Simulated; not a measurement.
# Mg7F16, r2SCAN: a self-consistent calculation at fixed positions

Program: an electronic-structure code (development build), plane waves with its own PAW datasets. The cell is a crystal's, with a point defect. It was generated, and needn't be a real material.

## Input

Lengths are in Å, energies in eV and positions fractional. Keys for the starting density, mixing and convergence are left out.

```yaml
crystal:
  lattice:
    - [4.59707072, 4.59707072, 0.0]
    - [-4.59707072, 4.59707072, 0.0]
    - [0.0, 0.0, 6.06813336]
  atoms:
    - { symbol: Mg, position: [0.0, 0.0, 0.5] }
    - { symbol: Mg, position: [0.5, 0.5, 0.0] }
    - { symbol: Mg, position: [0.5, 0.5, 0.5] }
    - { symbol: Mg, position: [0.5, 0.0, 0.25] }
    - { symbol: Mg, position: [0.5, 0.0, 0.75] }
    - { symbol: Mg, position: [0.0, 0.5, 0.25] }
    - { symbol: Mg, position: [0.0, 0.5, 0.75] }
    - { symbol: F, position: [0.304597211, 0.0, 0.0], spin: 0.3333 }
    - { symbol: F, position: [0.304, 0.0, 0.5] }
    - { symbol: F, position: [0.804, 0.5, 0.0] }
    - { symbol: F, position: [0.804, 0.5, 0.5] }
    - { symbol: F, position: [0.695402789, 0.0, 0.0], spin: 0.3333 }
    - { symbol: F, position: [0.696, 0.0, 0.5] }
    - { symbol: F, position: [0.196, 0.5, 0.0] }
    - { symbol: F, position: [0.196, 0.5, 0.5] }
    - { symbol: F, position: [0.5, 0.696, 0.25] }
    - { symbol: F, position: [0.5, 0.696, 0.75] }
    - { symbol: F, position: [0.0, 0.19638411, 0.250489936], spin: 0.3333 }
    - { symbol: F, position: [0.0, 0.19638411, 0.749510064], spin: 0.3333 }
    - { symbol: F, position: [0.5, 0.304, 0.25] }
    - { symbol: F, position: [0.5, 0.304, 0.75] }
    - { symbol: F, position: [0.0, 0.80361589, 0.250489936], spin: 0.3333 }
    - { symbol: F, position: [0.0, 0.80361589, 0.749510064], spin: 0.3333 }
kpoints:
  mp_grid: { grid: [3, 3, 3], shift: [0.0, 0.0, 0.5] }
magnetization:
  spin_polarized: true
scf:
  occupations: { method: fermi_dirac, width: 0.0879 }
hamiltonian:
  pseudopotentials: { kind: paw }
  xc: r2scan
basis:
  ecutwfc: 500
```

## Result

- Free energy: -26472.2341 eV per cell, -1150.9667 eV per atom (its zero depends on the PAW datasets)
- Energy extrapolated to zero smearing: -26472.1173 eV per cell
- Valence electrons: 182
- k-points at the start of the run: 8
- Spin: collinear
- Total spin moment of the cell: about 2.0 μB

Electrons near each atom are the smooth valence density's integral over a sphere (radii in Å: Mg 1.40, F 0.96). The spheres may overlap, only waves up to 11 Å⁻¹ are summed, and the values aren't ionic charges. The spin moments are the program's own, from other spheres that don't overlap.

| Atom | Electrons | Spin moment, μB |
|---|---|---|
| Mg 1 | 9.92 | 0.00 |
| Mg 2 | 9.95 | 0.00 |
| Mg 3 | 9.95 | 0.00 |
| Mg 4 | 9.94 | 0.00 |
| Mg 5 | 9.94 | 0.00 |
| Mg 6 | 9.95 | 0.00 |
| Mg 7 | 9.95 | 0.00 |
| F 8 | 6.63 | 0.31 |
| F 9 | 6.80 | 0.03 |
| F 10 | 6.80 | 0.03 |
| F 11 | 6.80 | 0.03 |
| F 12 | 6.63 | 0.31 |
| F 13 | 6.80 | 0.03 |
| F 14 | 6.80 | 0.03 |
| F 15 | 6.80 | 0.03 |
| F 16 | 6.81 | 0.01 |
| F 17 | 6.81 | 0.01 |
| F 18 | 6.65 | 0.27 |
| F 19 | 6.65 | 0.27 |
| F 20 | 6.81 | 0.01 |
| F 21 | 6.81 | 0.01 |
| F 22 | 6.65 | 0.27 |
| F 23 | 6.65 | 0.27 |

Long-wave Fourier components of the smooth valence density, as its integral over the cell times exp(-iG·r), in electrons:

| h k l | d, Å | Re | Im |
|---|---|---|---|
| 0 1 0 | 6.501 | -9.00 | 0.00 |
| 1 0 0 | 6.501 | -8.92 | 0.00 |
| 0 0 1 | 6.068 | -8.81 | 0.00 |
| 1 1 0 | 4.597 | -8.26 | 0.00 |
| 1 -1 0 | 4.597 | -8.26 | 0.00 |
| 0 1 1 | 4.436 | -8.20 | 0.00 |
| 0 1 -1 | 4.436 | -8.20 | 0.00 |
| 1 0 1 | 4.436 | -8.13 | 0.00 |
| 1 0 -1 | 4.436 | -8.13 | 0.00 |
| 1 1 1 | 3.664 | -7.62 | 0.00 |
| 1 1 -1 | 3.664 | -7.62 | 0.00 |
| 1 -1 1 | 3.664 | -7.62 | 0.00 |
| 1 -1 -1 | 3.664 | -7.62 | 0.00 |
| 0 2 0 | 3.251 | 61.1 | 0.00 |

This state isn't known to be the ground state.
